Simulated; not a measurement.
# Cr2O8V2, PBE: a self-consistent calculation at fixed positions

Program: an electronic-structure code (development build), plane waves with its own PAW datasets. The cell is strained, with displaced atoms. It was generated, and needn't be a real material.

## Input

Lengths are in Å, energies in eV and positions fractional. Keys for the starting density, mixing and convergence are left out.

```yaml
crystal:
  lattice:
    - [2.77451508, 4.20041306, -0.04921949]
    - [2.92535959, -4.30274034, 0.01999863]
    - [0.03136729, 0.05040408, -6.22801454]
  atoms:
    - { symbol: Cr, position: [0.98688427, 0.99587842, 0.01601458], spin: 3.0 }
    - { symbol: Cr, position: [0.99554882, 0.00163275, 0.49122079], spin: 3.0 }
    - { symbol: O, position: [0.27179787, 0.75920255, 0.97371614] }
    - { symbol: O, position: [0.78388058, 0.26010877, 0.47624662] }
    - { symbol: O, position: [0.75854706, 0.22336666, 0.03126566] }
    - { symbol: O, position: [0.23183685, 0.75173754, 0.51460527] }
    - { symbol: O, position: [0.72560338, 0.76640345, 0.74009289] }
    - { symbol: O, position: [0.28318478, 0.22491721, 0.2601213] }
    - { symbol: O, position: [0.77495191, 0.72825126, 0.24386482] }
    - { symbol: O, position: [0.25045334, 0.27557377, 0.75968556] }
    - { symbol: V, position: [0.35450427, 0.65383866, 0.74101325], spin: 2.0 }
    - { symbol: V, position: [0.62471903, 0.35448306, 0.23978426], spin: 2.0 }
kpoints:
  mp_grid: { grid: [4, 4, 3], shift: [0.5, 0.5, 0.0] }
magnetization:
  spin_polarized: true
scf:
  occupations: { method: fermi_dirac }
hamiltonian:
  pseudopotentials: { kind: paw }
  xc: pbe
total_charge: 1
basis:
  ecutwfc: 420
```

## Result

- Free energy: -17130.3378 eV per cell, -1427.5282 eV per atom (its zero depends on the PAW datasets)
- Energy extrapolated to zero smearing: -17130.2676 eV per cell
- Valence electrons: 101
- k-points at the start of the run: 24
- Spin: collinear
- Total spin moment of the cell: about 5.0 μB

Electrons near each atom are the smooth valence density's integral over a sphere (radii in Å: Cr 1.40, O 0.95, V 1.40). The spheres may overlap, only waves up to 11 Å⁻¹ are summed, and the values aren't ionic charges. The spin moments are the program's own, from other spheres that don't overlap.

| Atom | Electrons | Spin moment, μB |
|---|---|---|
| Cr 1 | 13.20 | 2.22 |
| Cr 2 | 13.20 | 2.17 |
| O 3 | 5.66 | -0.04 |
| O 4 | 5.53 | -0.14 |
| O 5 | 5.66 | -0.04 |
| O 6 | 5.63 | -0.07 |
| O 7 | 5.66 | -0.06 |
| O 8 | 5.83 | -0.02 |
| O 9 | 5.67 | -0.07 |
| O 10 | 5.56 | -0.09 |
| V 11 | 14.52 | 0.05 |
| V 12 | 14.51 | 0.12 |

Long-wave Fourier components of the smooth valence density, as its integral over the cell times exp(-iG·r), in electrons:

| h k l | d, Å | Re | Im |
|---|---|---|---|
| 0 0 1 | 6.227 | -0.22 | -2.32 |
| 0 1 0 | 4.812 | 11.3 | 0.67 |
| 1 0 0 | 4.656 | 9.21 | 0.28 |
| 1 -1 0 | 4.249 | 16.7 | 1.15 |
| 0 1 -1 | 3.809 | 19.1 | 1.09 |
| 0 1 1 | 3.807 | -16.9 | -2.29 |
| 1 0 1 | 3.761 | 15.0 | -0.13 |
| 1 0 -1 | 3.697 | -19.0 | 2.93 |
| 1 -1 1 | 3.537 | -22.1 | -1.91 |
| 1 -1 -1 | 3.483 | 22.0 | 2.89 |
| 0 0 2 | 3.114 | 0.99 | -2.39 |
| 1 1 0 | 2.849 | 33.0 | 1.48 |
| 0 1 -2 | 2.615 | 25.1 | 0.12 |
| 0 1 2 | 2.614 | 26.8 | 0.13 |

This state isn't known to be the ground state.
